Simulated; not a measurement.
# Ge4N4O2, PBE: a self-consistent calculation at fixed positions

Program: an electronic-structure code (development build), plane waves with its own PAW datasets. The cell is strained, with displaced atoms. It was generated, and needn't be a real material.

## Input

Lengths are in Å, energies in eV and positions fractional. Keys for the starting density, mixing and convergence are left out.

```yaml
crystal:
  lattice:
    - [4.538329, 2.813875, 0.01348]
    - [4.523975, -2.790611, -0.003913]
    - [-0.00524, -0.01544, -4.968889]
  atoms:
    - { symbol: Ge, position: [0.334334, 0.009483, 0.642365] }
    - { symbol: Ge, position: [0.645403, 0.99154, 0.157903] }
    - { symbol: Ge, position: [0.953028, 0.683339, 0.662773] }
    - { symbol: Ge, position: [0.050144, 0.332851, 0.172035] }
    - { symbol: "N", position: [0.327871, 0.06707, 0.323111] }
    - { symbol: "N", position: [0.657017, 0.947784, 0.792524] }
    - { symbol: "N", position: [0.918868, 0.662893, 0.31478] }
    - { symbol: "N", position: [0.060468, 0.302966, 0.8285] }
    - { symbol: O, position: [0.268784, 0.721348, 0.774244] }
    - { symbol: O, position: [0.765092, 0.262726, 0.2618] }
kpoints:
  mp_grid: { grid: [4, 4, 4], shift: [0.5, 0.0, 0.0] }
magnetization:
  spin_polarized: false
scf:
  occupations: { method: fermi_dirac }
  lower_state_search: "off"
hamiltonian:
  pseudopotentials: { kind: paw }
  xc: pbe
basis:
  ecutwfc: 420
```

## Result

- Free energy: -19847.7043 eV per cell, -1984.7704 eV per atom (its zero depends on the PAW datasets)
- Energy extrapolated to zero smearing: -19847.7043 eV per cell
- Valence electrons: 88
- k-points at the start of the run: 32
- Spin: not polarised

Electrons near each atom are the smooth valence density's integral over a sphere (radii in Å: Ge 1.40, N 1.02, O 0.95). The spheres may overlap, only waves up to 11 Å⁻¹ are summed, and the values aren't ionic charges.

| Atom | Electrons |
|---|---|
| Ge 1 | 15.09 |
| Ge 2 | 14.29 |
| Ge 3 | 14.52 |
| Ge 4 | 15.36 |
| N 5 | 5.60 |
| N 6 | 5.35 |
| N 7 | 5.32 |
| N 8 | 5.16 |
| O 9 | 5.69 |
| O 10 | 5.75 |

Long-wave Fourier components of the smooth valence density, as the integral over the cell of the density times exp(-iG·r), in electrons:

| h k l | d, Å | Re | Im |
|---|---|---|---|
| 0 0 1 | 4.969 | -1.53 | -0.87 |
| 1 0 0 | 4.777 | 12.4 | -0.68 |
| 0 1 0 | 4.756 | 15.5 | -0.47 |
| 1 1 0 | 4.531 | -32.2 | -1.66 |
| 1 0 -1 | 3.455 | -14.9 | 7.14 |
| 0 1 1 | 3.443 | -22.2 | -8.26 |
| 1 0 1 | 3.433 | 14.5 | 6.22 |
| 0 1 -1 | 3.429 | 19.1 | -10.2 |
| 1 1 -1 | 3.352 | 1.69 | -0.87 |
| 1 1 1 | 3.345 | 0.12 | 4.59 |
| 1 -1 0 | 2.802 | -21.8 | 0.38 |
| 2 1 0 | 2.665 | -27.3 | -1.10 |
| 1 2 0 | 2.653 | -26.9 | -0.23 |
| 0 0 2 | 2.484 | -29.7 | -20.5 |

This state isn't known to be the ground state.
